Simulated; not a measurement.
# TiAg4Al8, a composed functional: a self-consistent calculation at fixed positions

Program: an electronic-structure code (development build), plane waves with its own PAW datasets. The cell is a known structure type with other elements put in, at an estimated volume. It was generated, and needn't be a real material.

## Input

Lengths are in Å, energies in eV and positions fractional. Keys for the starting density, mixing and convergence are left out.

```yaml
crystal:
  lattice:
    - [0.0, 0.0, 5.006026]
    - [4.263855, -4.263855, 2.503013]
    - [4.263855, 4.263855, -2.503013]
  atoms:
    - { symbol: Ti, position: [0.0, 0.0, 0.0] }
    - { symbol: Ag, position: [0.5, 0.0, 0.5] }
    - { symbol: Ag, position: [0.5, 0.5, 0.0] }
    - { symbol: Ag, position: [0.0, 0.0, 0.5] }
    - { symbol: Ag, position: [0.0, 0.5, 0.0] }
    - { symbol: Al, position: [0.0, 0.34717, 0.34717] }
    - { symbol: Al, position: [0.34717, 0.65283, 0.34717] }
    - { symbol: Al, position: [0.0, 0.65283, 0.65283] }
    - { symbol: Al, position: [0.65283, 0.34717, 0.65283] }
    - { symbol: Al, position: [0.5, 0.78803, 0.78803] }
    - { symbol: Al, position: [0.28803, 0.21197, 0.78803] }
    - { symbol: Al, position: [0.5, 0.21197, 0.21197] }
    - { symbol: Al, position: [0.71197, 0.78803, 0.21197] }
kpoints:
  mp_grid: { grid: [4, 3, 3], shift: [0.5, 0.5, 0.5] }
magnetization:
  spin_polarized: false
scf:
  occupations: { method: fermi_dirac, width: 0.1386 }
  lower_state_search: "off"
hamiltonian:
  pseudopotentials: { kind: paw }
  xc: { exchange: r2scan, correlation: pbe }
basis:
  ecutwfc: 500
```

## Result

- Free energy: -37238.2041 eV per cell, -2864.4772 eV per atom (its zero depends on the PAW datasets)
- Energy extrapolated to zero smearing: -37238.0800 eV per cell
- Valence electrons: 112
- k-points at the start of the run: 12
- Spin: not polarised

Electrons near each atom are the smooth valence density's integral over a sphere (radii in Å: Ti 1.40, Ag 1.40, Al 1.40). The spheres may overlap, only waves up to 11 Å⁻¹ are summed, and the values aren't ionic charges.

| Atom | Electrons |
|---|---|
| Ti 1 | 10.68 |
| Ag 2 | 18.81 |
| Ag 3 | 18.81 |
| Ag 4 | 18.81 |
| Ag 5 | 18.81 |
| Al 6 | 2.43 |
| Al 7 | 2.43 |
| Al 8 | 2.43 |
| Al 9 | 2.43 |
| Al 10 | 2.66 |
| Al 11 | 2.66 |
| Al 12 | 2.66 |
| Al 13 | 2.66 |

Long-wave Fourier components of the smooth valence density, as its integral over the cell times exp(-iG·r), in electrons:

| h k l | d, Å | Re | Im |
|---|---|---|---|
| 0 0 1 | 6.030 | 7.65 | 0.00 |
| 0 1 0 | 6.030 | 7.65 | 0.00 |
| 1 0 0 | 4.317 | 6.91 | 0.00 |
| 1 0 -1 | 4.317 | 6.91 | 0.00 |
| 1 1 0 | 4.317 | 6.91 | 0.00 |
| 1 1 -1 | 4.317 | 6.91 | 0.00 |
| 0 1 1 | 4.264 | -49.9 | 0.00 |
| 0 1 -1 | 4.264 | -49.9 | 0.00 |
| 1 0 1 | 3.034 | 7.05 | 0.00 |
| 1 0 -2 | 3.034 | 7.04 | 0.00 |
| 1 1 1 | 3.034 | 7.05 | 0.00 |
| 1 1 -2 | 3.034 | 7.04 | 0.00 |
| 1 2 0 | 3.034 | 7.04 | 0.00 |
| 1 2 -1 | 3.034 | 7.04 | 0.00 |

This state isn't known to be the ground state.
